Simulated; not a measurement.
# Zr2Si4, a composed functional: a self-consistent calculation at fixed positions

Program: an electronic-structure code (development build), plane waves with its own PAW datasets. The cell is a slab in vacuum. It was generated, and needn't be a real material.

## Input

Lengths are in Å, energies in eV and positions fractional. Keys for the starting density, mixing and convergence are left out.

```yaml
crystal:
  lattice:
    - [7.417384, 0.0, 0.0]
    - [0.059297, 3.674181, 0.0]
    - [0.0, 0.0, 20.15683539]
  atoms:
    - { symbol: Zr, position: [0.789213, 0.777412, 0.42169318] }
    - { symbol: Zr, position: [0.328564, 0.227387, 0.57830682] }
    - { symbol: Si, position: [0.580174, 0.698167, 0.54923018] }
    - { symbol: Si, position: [0.529619, 0.254892, 0.46114147] }
    - { symbol: Si, position: [0.354419, 0.722729, 0.47333743] }
    - { symbol: Si, position: [0.818727, 0.236119, 0.53226142] }
kpoints:
  mp_grid: { grid: [3, 5, 1], shift: [0.5, 0.5, 0.0] }
magnetization:
  spin_polarized: false
scf:
  occupations: { method: fermi_dirac }
  lower_state_search: "off"
hamiltonian:
  pseudopotentials: { kind: paw }
  xc: { exchange: r2scan, correlation: pbe }
efield:
  axis: 3
  dipole_correction: true
basis:
  ecutwfc: 500
```

## Result

- Free energy: -10939.0446 eV per cell, -1823.1741 eV per atom (its zero depends on the PAW datasets)
- Energy extrapolated to zero smearing: -10938.9362 eV per cell
- Valence electrons: 40
- k-points at the start of the run: 8
- Spin: not polarised

Electrons near each atom are the smooth valence density's integral over a sphere (radii in Å: Zr 1.40, Si 1.40). The spheres may overlap, only waves up to 11 Å⁻¹ are summed, and the values aren't ionic charges.

| Atom | Electrons |
|---|---|
| Zr 1 | 9.86 |
| Zr 2 | 9.96 |
| Si 3 | 3.70 |
| Si 4 | 3.84 |
| Si 5 | 3.71 |
| Si 6 | 3.16 |

Long-wave Fourier components of the smooth valence density, as its integral over the cell times exp(-iG·r), in electrons:

| h k l | d, Å | Re | Im |
|---|---|---|---|
| 0 0 1 | 20.157 | -35.9 | 0.39 |
| 0 0 2 | 10.078 | 25.2 | -0.65 |
| 1 0 0 | 7.416 | -9.16 | 3.55 |
| 1 0 1 | 6.960 | 15.8 | -6.09 |
| 1 0 -1 | 6.960 | 1.02 | -0.34 |
| 0 0 3 | 6.719 | -11.6 | 0.71 |
| 1 0 2 | 5.973 | -18.8 | 7.10 |
| 1 0 -2 | 5.973 | 5.88 | -2.42 |
| 0 0 4 | 5.039 | -0.68 | -0.57 |
| 1 0 3 | 4.979 | 17.3 | -6.34 |
| 1 0 -3 | 4.979 | -9.58 | 3.88 |
| 1 0 4 | 4.168 | -12.3 | 4.22 |
| 1 0 -4 | 4.168 | 9.51 | -3.80 |
| 0 0 5 | 4.031 | 8.94 | 0.30 |

This state isn't known to be the ground state.
